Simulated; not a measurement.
# SnSe3SCu2Hg, a composed functional: a self-consistent calculation at fixed positions

Program: an electronic-structure code (development build), plane waves with its own PAW datasets. The cell is a crystal's, with a point defect. It was generated, and needn't be a real material.

## Input

Lengths are in Å, energies in eV and positions fractional. Keys for the starting density, mixing and convergence are left out.

```yaml
crystal:
  lattice:
    - [-0.041467, 5.685781, 0.079092]
    - [5.781718, -0.041467, -0.063463]
    - [2.932283, 2.744692, -5.545599]
  atoms:
    - { symbol: Sn, position: [0.510495, 0.497829, 0.006334] }
    - { symbol: Se, position: [0.398232, 0.405764, 0.726576] }
    - { symbol: Se, position: [0.615425, 0.140817, 0.267575] }
    - { symbol: Se, position: [0.879007, 0.888375, 0.717593] }
    - { symbol: S, position: [0.123556, 0.601119, 0.279921] }
    - { symbol: Cu, position: [0.747097, 0.251833, 0.498408] }
    - { symbol: Cu, position: [0.243208, 0.747122, 0.503237] }
    - { symbol: Hg, position: [0.010308, 0.002186, 0.998665] }
kpoints:
  mp_grid: { grid: [4, 4, 3], shift: [0.0, 0.0, 0.5] }
magnetization:
  spin_polarized: false
scf:
  occupations: { method: fermi_dirac }
  lower_state_search: "off"
hamiltonian:
  pseudopotentials: { kind: paw }
  xc: { exchange: rpw86, correlation: lda }
total_charge: 2
basis:
  ecutwfc: 420
```

## Result

- Free energy: -51065.2893 eV per cell, -6383.1612 eV per atom (its zero depends on the PAW datasets)
- Energy extrapolated to zero smearing: -51065.1959 eV per cell
- Valence electrons: 124
- k-points at the start of the run: 26
- Spin: not polarised

Electrons near each atom are the smooth valence density's integral over a sphere (radii in Å: Sn 1.40, Se 1.40, S 1.32, Cu 1.40, Hg 1.40). The spheres may overlap, only waves up to 11 Å⁻¹ are summed, and the values aren't ionic charges.

| Atom | Electrons |
|---|---|
| Sn 1 | 12.33 |
| Se 2 | 15.03 |
| Se 3 | 15.13 |
| Se 4 | 15.04 |
| S 5 | 5.24 |
| Cu 6 | 18.54 |
| Cu 7 | 18.43 |
| Hg 8 | 18.49 |

Long-wave Fourier components of the smooth valence density, as its integral over the cell times exp(-iG·r), in electrons:

| h k l | d, Å | Re | Im |
|---|---|---|---|
| 0 0 1 | 5.551 | -13.4 | 8.93 |
| 0 1 1 | 5.173 | -4.21 | -5.89 |
| 1 0 0 | 5.117 | -2.16 | 6.89 |
| 0 1 0 | 5.082 | 9.23 | -7.14 |
| 1 0 1 | 5.003 | 10.6 | 5.00 |
| 1 -1 0 | 4.081 | 1.73 | -2.58 |
| 1 1 1 | 4.025 | -16.1 | -3.67 |
| 1 -1 -1 | 3.345 | 53.1 | -37.5 |
| 1 1 0 | 3.265 | 57.0 | 36.1 |
| 1 1 2 | 3.252 | 51.1 | -37.5 |
| 1 -1 1 | 3.234 | 47.0 | 35.4 |
| 0 1 2 | 3.148 | 3.60 | 6.86 |
| 1 0 -1 | 3.141 | -0.56 | -7.19 |
| 0 1 -1 | 3.086 | 12.5 | 4.98 |

This state isn't known to be the ground state.
